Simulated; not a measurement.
# Mo2As4, PBE: a self-consistent calculation at fixed positions

Program: an electronic-structure code (development build), plane waves with its own PAW datasets. The cell is a slab in vacuum. It was generated, and needn't be a real material.

## Input

Lengths are in Å, energies in eV and positions fractional. Keys for the starting density, mixing and convergence are left out.

```yaml
crystal:
  lattice:
    - [3.317888, 0.0, 0.0]
    - [1.381365, 4.466948, 0.0]
    - [0.0, 0.0, 21.92830467]
  atoms:
    - { symbol: Mo, position: [0.815072, 0.30396, 0.61237314] }
    - { symbol: Mo, position: [0.642209, 0.514361, 0.47666642] }
    - { symbol: As, position: [0.716682, 0.231237, 0.38762687] }
    - { symbol: As, position: [0.049918, 0.745256, 0.40801204] }
    - { symbol: As, position: [0.082608, 0.725672, 0.57063927] }
    - { symbol: As, position: [0.331028, 0.092144, 0.52810943] }
kpoints:
  mp_grid: { grid: [6, 4, 1], shift: [0.5, 0.0, 0.0] }
magnetization:
  spin_polarized: false
scf:
  occupations: { method: methfessel_paxton, width: 0.0548 }
  lower_state_search: "off"
hamiltonian:
  pseudopotentials: { kind: paw }
  xc: pbe
efield:
  axis: 3
  dipole_correction: true
basis:
  ecutwfc: 420
```

## Result

- Free energy: -29332.6429 eV per cell, -4888.7738 eV per atom (its zero depends on the PAW datasets)
- Energy extrapolated to zero smearing: -29332.6428 eV per cell
- Valence electrons: 88
- k-points at the start of the run: 12
- Spin: not polarised

Electrons near each atom are the smooth valence density's integral over a sphere (radii in Å: Mo 1.40, As 1.40). The spheres may overlap, only waves up to 11 Å⁻¹ are summed, and the values aren't ionic charges.

| Atom | Electrons |
|---|---|
| Mo 1 | 12.51 |
| Mo 2 | 12.90 |
| As 3 | 14.27 |
| As 4 | 14.36 |
| As 5 | 14.36 |
| As 6 | 14.37 |

Long-wave Fourier components of the smooth valence density, as its integral over the cell times exp(-iG·r), in electrons:

| h k l | d, Å | Re | Im |
|---|---|---|---|
| 0 0 1 | 21.928 | -76.0 | -1.84 |
| 0 0 2 | 10.964 | 45.6 | 2.01 |
| 0 0 3 | 7.309 | -10.6 | 0.38 |
| 0 0 4 | 5.482 | -15.3 | -4.86 |
| 0 1 0 | 4.467 | -4.48 | -3.46 |
| 0 0 5 | 4.386 | 24.6 | 9.78 |
| 0 1 1 | 4.377 | 4.93 | 0.82 |
| 0 1 -1 | 4.377 | 2.56 | 1.67 |
| 0 1 2 | 4.137 | -3.77 | 2.93 |
| 0 1 -2 | 4.137 | 0.00 | 4.15 |
| 0 1 3 | 3.812 | 1.62 | -3.05 |
| 0 1 -3 | 3.812 | -2.08 | -10.4 |
| 0 0 6 | 3.655 | -18.8 | -13.1 |
| 0 1 4 | 3.463 | 0.51 | -3.27 |

This state isn't known to be the ground state.
